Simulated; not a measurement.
# DyO4Bi2Br, PBE: a self-consistent calculation at fixed positions

Program: an electronic-structure code (development build), plane waves with its own PAW datasets. The cell is a known structure type with other elements put in, then strained and with its atoms displaced. It was generated, and needn't be a real material.

## Input

Lengths are in Å, energies in eV and positions fractional. Keys for the starting density, mixing and convergence are left out.

```yaml
crystal:
  lattice:
    - [3.875587, 0.032146, -0.016424]
    - [0.032146, 3.865531, -0.000905]
    - [-0.037954, -0.002091, 9.00358]
  atoms:
    - { symbol: Dy, position: [0.017189, 0.002575, 0.996783] }
    - { symbol: O, position: [0.513633, 0.000766, 0.84511] }
    - { symbol: O, position: [0.008687, 0.522563, 0.850478] }
    - { symbol: O, position: [0.499529, 0.968077, 0.149605] }
    - { symbol: O, position: [0.037946, 0.507164, 0.151856] }
    - { symbol: Bi, position: [0.490167, 0.507896, 0.723916] }
    - { symbol: Bi, position: [0.481679, 0.463871, 0.295646] }
    - { symbol: Br, position: [0.001696, 0.989392, 0.500949] }
kpoints:
  mp_grid: { grid: [5, 5, 2], shift: [0.0, 0.0, 0.5] }
magnetization:
  spin_polarized: false
scf:
  occupations: { method: fermi_dirac }
  lower_state_search: "off"
hamiltonian:
  pseudopotentials: { kind: paw }
  xc: pbe
basis:
  ecutwfc: 420
```

## Result

- Free energy: -40451.9970 eV per cell, -5056.4996 eV per atom (its zero depends on the PAW datasets)
- Energy extrapolated to zero smearing: -40451.6520 eV per cell
- Valence electrons: 81
- k-points at the start of the run: 25
- Spin: not polarised

Electrons near each atom are the smooth valence density's integral over a sphere (radii in Å: Dy 1.40, O 0.95, Bi 1.40, Br 1.40). The spheres may overlap, only waves up to 11 Å⁻¹ are summed, and the values aren't ionic charges.

| Atom | Electrons |
|---|---|
| Dy 1 | 17.94 |
| O 2 | 5.69 |
| O 3 | 5.69 |
| O 4 | 5.62 |
| O 5 | 5.64 |
| Bi 6 | 12.77 |
| Bi 7 | 12.67 |
| Br 8 | 6.10 |

Long-wave Fourier components of the smooth valence density, as the integral over the cell of the density times exp(-iG·r), in electrons:

| h k l | d, Å | Re | Im |
|---|---|---|---|
| 0 0 1 | 9.003 | 19.8 | 0.83 |
| 0 0 2 | 4.502 | -5.74 | 2.82 |
| 1 0 0 | 3.875 | -0.73 | -4.40 |
| 0 1 0 | 3.865 | -0.39 | 0.28 |
| 1 0 -1 | 3.570 | 16.0 | -1.72 |
| 0 1 -1 | 3.552 | 16.3 | 1.05 |
| 0 1 1 | 3.551 | 12.4 | 1.25 |
| 1 0 1 | 3.549 | 12.9 | -1.72 |
| 0 0 3 | 3.001 | 2.08 | -1.25 |
| 1 0 -2 | 2.949 | 29.8 | 0.96 |
| 0 1 -2 | 2.933 | 26.9 | 1.63 |
| 0 1 2 | 2.932 | 30.0 | -0.56 |
| 1 0 2 | 2.925 | 28.0 | -0.84 |
| 1 1 0 | 2.760 | 11.4 | 2.70 |

This state isn't known to be the ground state. Spin polarisation was switched off, and a magnetic state may lie much lower.
